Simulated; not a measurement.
# MgCa2Be2, a composed functional: a self-consistent calculation at fixed positions

Program: an electronic-structure code (development build), plane waves with its own PAW datasets. The cell is a known structure type with other elements put in, at an estimated volume. It was generated, and needn't be a real material.

## Input

Lengths are in Å, energies in eV and positions fractional. Keys for the starting density, mixing and convergence are left out.

```yaml
crystal:
  lattice:
    - [1.775371, 3.075027, 0.0]
    - [-1.775371, 3.075027, 0.0]
    - [0.0, 0.0, 6.113145]
  atoms:
    - { symbol: Mg, position: [0.0, 0.0, 0.0] }
    - { symbol: Ca, position: [0.33333, 0.33334, 0.2759] }
    - { symbol: Ca, position: [0.66667, 0.66666, 0.7241] }
    - { symbol: Be, position: [0.33333, 0.33334, 0.622] }
    - { symbol: Be, position: [0.66667, 0.66666, 0.378] }
kpoints:
  mp_grid: { grid: [6, 6, 3], shift: [0.0, 0.0, 0.5] }
magnetization:
  spin_polarized: false
scf:
  occupations: { method: fermi_dirac, width: 0.0275 }
  lower_state_search: "off"
hamiltonian:
  pseudopotentials: { kind: paw }
  xc: { exchange: { slater: 0.22, b88: 0.78 }, correlation: lyp }
basis:
  ecutwfc: 420
```

## Result

- Free energy: -5702.6155 eV per cell, -1140.5231 eV per atom (its zero depends on the PAW datasets)
- Energy extrapolated to zero smearing: -5702.6093 eV per cell
- Valence electrons: 34
- k-points at the start of the run: 17
- Spin: not polarised

Electrons near each atom are the smooth valence density's integral over a sphere (radii in Å: Mg 1.40, Ca 1.40, Be 1.31). The spheres may overlap, only waves up to 11 Å⁻¹ are summed, and the values aren't ionic charges.

| Atom | Electrons |
|---|---|
| Mg 1 | 9.27 |
| Ca 2 | 9.42 |
| Ca 3 | 9.42 |
| Be 4 | 2.51 |
| Be 5 | 2.51 |

Long-wave Fourier components of the smooth valence density, as its integral over the cell times exp(-iG·r), in electrons:

| h k l | d, Å | Re | Im |
|---|---|---|---|
| 0 0 1 | 6.113 | 3.93 | 0.00 |
| 0 1 0 | 3.075 | 0.63 | 0.00 |
| 1 0 0 | 3.075 | 0.63 | 0.00 |
| 1 1 0 | 3.075 | 0.63 | 0.00 |
| 0 0 2 | 3.057 | -3.67 | 0.00 |
| 0 1 1 | 2.747 | -0.36 | 0.00 |
| 0 1 -1 | 2.747 | 16.3 | 0.00 |
| 1 0 1 | 2.747 | -0.36 | 0.00 |
| 1 0 -1 | 2.747 | 16.3 | 0.00 |
| 1 1 1 | 2.747 | 16.3 | 0.00 |
| 1 1 -1 | 2.747 | -0.36 | 0.00 |
| 0 1 2 | 2.168 | 12.0 | 0.00 |
| 0 1 -2 | 2.168 | 7.83 | 0.00 |
| 1 0 2 | 2.168 | 12.0 | 0.00 |

This state isn't known to be the ground state.
